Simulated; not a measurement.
# Ag4, r2SCAN: a self-consistent calculation at fixed positions

Program: an electronic-structure code (development build), plane waves with its own PAW datasets. The cell is strained, with displaced atoms. It was generated, and needn't be a real material.

## Input

Lengths are in Å, energies in eV and positions fractional. Keys for the starting density, mixing and convergence are left out.

```yaml
crystal:
  lattice:
    - [-2.179263, 4.168416, 1.976565]
    - [2.108043, -2.179173, 4.07184]
    - [2.050138, 2.03997, -0.040649]
  atoms:
    - { symbol: Ag, position: [0.015233, 0.974845, 0.966332] }
    - { symbol: Ag, position: [0.995989, 0.492576, 0.49314] }
    - { symbol: Ag, position: [0.491561, 0.741848, 0.806686] }
    - { symbol: Ag, position: [0.519662, 0.263549, 0.226048] }
kpoints:
  mp_grid: { grid: [4, 4, 6], shift: [0.5, 0.5, 0.0] }
magnetization:
  spin_polarized: false
scf:
  occupations: { method: fermi_dirac }
  lower_state_search: "off"
hamiltonian:
  pseudopotentials: { kind: paw }
  xc: r2scan
basis:
  ecutwfc: 500
```

## Result

- Free energy: -30415.5652 eV per cell, -7603.8913 eV per atom (its zero depends on the PAW datasets)
- Energy extrapolated to zero smearing: -30415.5426 eV per cell
- Valence electrons: 76
- k-points at the start of the run: 48
- Spin: not polarised

Electrons near each atom are the smooth valence density's integral over a sphere (radii in Å: Ag 1.40). The spheres may overlap, only waves up to 11 Å⁻¹ are summed, and the values aren't ionic charges.

| Atom | Electrons |
|---|---|
| Ag 1 | 18.08 |
| Ag 2 | 18.13 |
| Ag 3 | 18.10 |
| Ag 4 | 18.10 |

Long-wave Fourier components of the smooth valence density, as its integral over the cell times exp(-iG·r), in electrons:

| h k l | d, Å | Re | Im |
|---|---|---|---|
| 0 1 0 | 4.951 | -2.39 | 1.83 |
| 1 0 0 | 4.795 | 0.07 | 0.00 |
| 1 -1 0 | 3.900 | -1.06 | -3.38 |
| 1 1 0 | 3.118 | 4.07 | -0.33 |
| 0 0 1 | 2.784 | 5.70 | 1.38 |
| 1 0 1 | 2.752 | -3.89 | 1.09 |
| 1 -1 1 | 2.498 | 0.73 | 2.33 |
| 0 2 0 | 2.476 | -0.37 | 5.06 |
| 0 1 1 | 2.470 | -0.25 | 7.35 |
| 1 -2 0 | 2.428 | 41.2 | -4.96 |
| 2 0 0 | 2.397 | 41.0 | -2.90 |
| 0 1 -1 | 2.385 | 40.2 | 1.17 |
| 2 -1 0 | 2.372 | 1.61 | -3.69 |
| 1 1 1 | 2.322 | 39.4 | 0.78 |

This state isn't known to be the ground state.
